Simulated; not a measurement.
# K4P4Na2In2, PBE: a self-consistent calculation at fixed positions

Program: an electronic-structure code (development build), plane waves with its own PAW datasets. The cell is strained, with displaced atoms. It was generated, and needn't be a real material.

## Input

Lengths are in Å, energies in eV and positions fractional. Keys for the starting density, mixing and convergence are left out.

```yaml
crystal:
  lattice:
    - [0.126075, -0.013753, 6.714555]
    - [6.836616, -0.039494, 0.126486]
    - [3.311029, 7.370033, -3.309491]
  atoms:
    - { symbol: K, position: [0.816836, 0.393272, 0.642103] }
    - { symbol: K, position: [0.1605, 0.565156, 0.36802] }
    - { symbol: K, position: [0.699288, 0.040774, 0.386647] }
    - { symbol: K, position: [0.302085, 0.930969, 0.640986] }
    - { symbol: P, position: [0.599966, 0.640755, 0.181175] }
    - { symbol: P, position: [0.41307, 0.378549, 0.795631] }
    - { symbol: P, position: [0.89041, 0.78247, 0.808218] }
    - { symbol: P, position: [0.115895, 0.144407, 0.200411] }
    - { symbol: Na, position: [0.249874, 0.996588, 0.974741] }
    - { symbol: Na, position: [0.765499, 0.009216, 0.009086] }
    - { symbol: In, position: [0.711828, 0.473329, 0.028893] }
    - { symbol: In, position: [0.190862, 0.524513, 0.96138] }
kpoints:
  mp_grid: { grid: [3, 3, 3], shift: [0.0, 0.5, 0.5] }
magnetization:
  spin_polarized: false
scf:
  occupations: { method: fermi_dirac }
  lower_state_search: "off"
hamiltonian:
  pseudopotentials: { kind: paw }
  xc: pbe
basis:
  ecutwfc: 420
```

## Result

- Free energy: -23346.0258 eV per cell, -1945.5022 eV per atom (its zero depends on the PAW datasets)
- Energy extrapolated to zero smearing: -23346.0255 eV per cell
- Valence electrons: 100
- k-points at the start of the run: 14
- Spin: not polarised

Electrons near each atom are the smooth valence density's integral over a sphere (radii in Å: K 1.40, P 1.39, Na 1.40, In 1.40). The spheres may overlap, only waves up to 11 Å⁻¹ are summed, and the values aren't ionic charges.

| Atom | Electrons |
|---|---|
| K 1 | 7.84 |
| K 2 | 7.84 |
| K 3 | 7.84 |
| K 4 | 7.84 |
| P 5 | 4.47 |
| P 6 | 4.38 |
| P 7 | 4.59 |
| P 8 | 4.27 |
| Na 9 | 8.33 |
| Na 10 | 8.36 |
| In 11 | 11.55 |
| In 12 | 11.57 |

Long-wave Fourier components of the smooth valence density, as its integral over the cell times exp(-iG·r), in electrons:

| h k l | d, Å | Re | Im |
|---|---|---|---|
| 0 0 1 | 7.383 | 24.2 | 2.90 |
| 0 1 0 | 6.229 | -6.67 | 0.28 |
| 0 1 1 | 6.173 | -7.56 | -0.14 |
| 1 0 -1 | 6.118 | -4.97 | 0.07 |
| 1 0 0 | 6.101 | 3.88 | 1.04 |
| 1 1 0 | 4.880 | 3.41 | 0.15 |
| 1 -1 -1 | 4.701 | -1.04 | 0.10 |
| 1 1 -1 | 4.092 | -2.69 | -2.12 |
| 1 1 1 | 4.050 | 7.26 | -0.20 |
| 0 1 -1 | 4.016 | -5.02 | 1.05 |
| 1 0 -2 | 3.976 | -8.21 | -1.11 |
| 1 -1 0 | 3.975 | -10.9 | -1.16 |
| 0 1 2 | 3.972 | -3.46 | -1.06 |
| 1 0 1 | 3.962 | 5.33 | 0.35 |

This state isn't known to be the ground state.
